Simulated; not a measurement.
# Ba2SrWO6, PBE: a self-consistent calculation at fixed positions

Program: an electronic-structure code (development build), plane waves with its own PAW datasets. The cell is a known structure type with other elements put in, then strained and with its atoms displaced. It was generated, and needn't be a real material.

## Input

Lengths are in Å, energies in eV and positions fractional. Keys for the starting density, mixing and convergence are left out.

```yaml
crystal:
  lattice:
    - [-0.141375, 6.32423, 0.069419]
    - [6.056693, -0.141375, -0.023411]
    - [2.974223, 3.042313, -4.235809]
  atoms:
    - { symbol: Ba, position: [0.749201, 0.249282, 0.497407] }
    - { symbol: Ba, position: [0.238337, 0.73521, 0.51155] }
    - { symbol: Sr, position: [0.026206, 0.009427, 0.983768] }
    - { symbol: W, position: [0.495877, 0.502185, 0.991413] }
    - { symbol: O, position: [0.276653, 0.286388, 0.449274] }
    - { symbol: O, position: [0.727228, 0.737985, 0.524996] }
    - { symbol: O, position: [0.291897, 0.260735, 0.002348] }
    - { symbol: O, position: [0.271051, 0.719618, 0.008885] }
    - { symbol: O, position: [0.712656, 0.738115, 0.992627] }
    - { symbol: O, position: [0.727713, 0.278495, 0.015244] }
kpoints:
  mp_grid: { grid: [4, 4, 4], shift: [0.0, 0.0, 0.5] }
magnetization:
  spin_polarized: false
scf:
  occupations: { method: gaussian, width: 0.1736 }
  lower_state_search: "off"
hamiltonian:
  pseudopotentials: { kind: paw }
  xc: pbe
basis:
  ecutwfc: 420
```

## Result

- Free energy: -29244.5627 eV per cell, -2924.4563 eV per atom (its zero depends on the PAW datasets)
- Energy extrapolated to zero smearing: -29244.5627 eV per cell
- Valence electrons: 80
- k-points at the start of the run: 32
- Spin: not polarised

Electrons near each atom are the smooth valence density's integral over a sphere (radii in Å: Ba 1.40, Sr 1.40, W 1.40, O 0.95). The spheres may overlap, only waves up to 11 Å⁻¹ are summed, and the values aren't ionic charges.

| Atom | Electrons |
|---|---|
| Ba 1 | 7.32 |
| Ba 2 | 7.31 |
| Sr 3 | 8.34 |
| W 4 | 13.20 |
| O 5 | 5.72 |
| O 6 | 5.68 |
| O 7 | 5.77 |
| O 8 | 5.69 |
| O 9 | 5.69 |
| O 10 | 5.64 |

Long-wave Fourier components of the smooth valence density, as its integral over the cell times exp(-iG·r), in electrons:

| h k l | d, Å | Re | Im |
|---|---|---|---|
| 1 0 0 | 5.129 | -8.94 | -1.31 |
| 1 0 1 | 5.021 | -8.37 | -1.18 |
| 0 1 1 | 4.949 | -7.54 | 0.05 |
| 0 1 0 | 4.917 | -8.27 | -0.17 |
| 1 -1 0 | 4.473 | 16.1 | 0.33 |
| 1 1 1 | 4.274 | 16.3 | -1.68 |
| 0 0 1 | 4.258 | 15.9 | 0.01 |
| 2 0 1 | 3.159 | 11.9 | 1.29 |
| 1 -1 -1 | 3.117 | 10.9 | -1.81 |
| 1 -1 1 | 3.052 | 10.4 | -0.24 |
| 1 1 0 | 3.032 | 10.5 | 0.60 |
| 0 2 1 | 3.026 | 10.5 | 0.26 |
| 1 1 2 | 3.001 | 10.2 | -1.15 |
| 2 -1 0 | 2.726 | -3.54 | -1.52 |

This state isn't known to be the ground state.
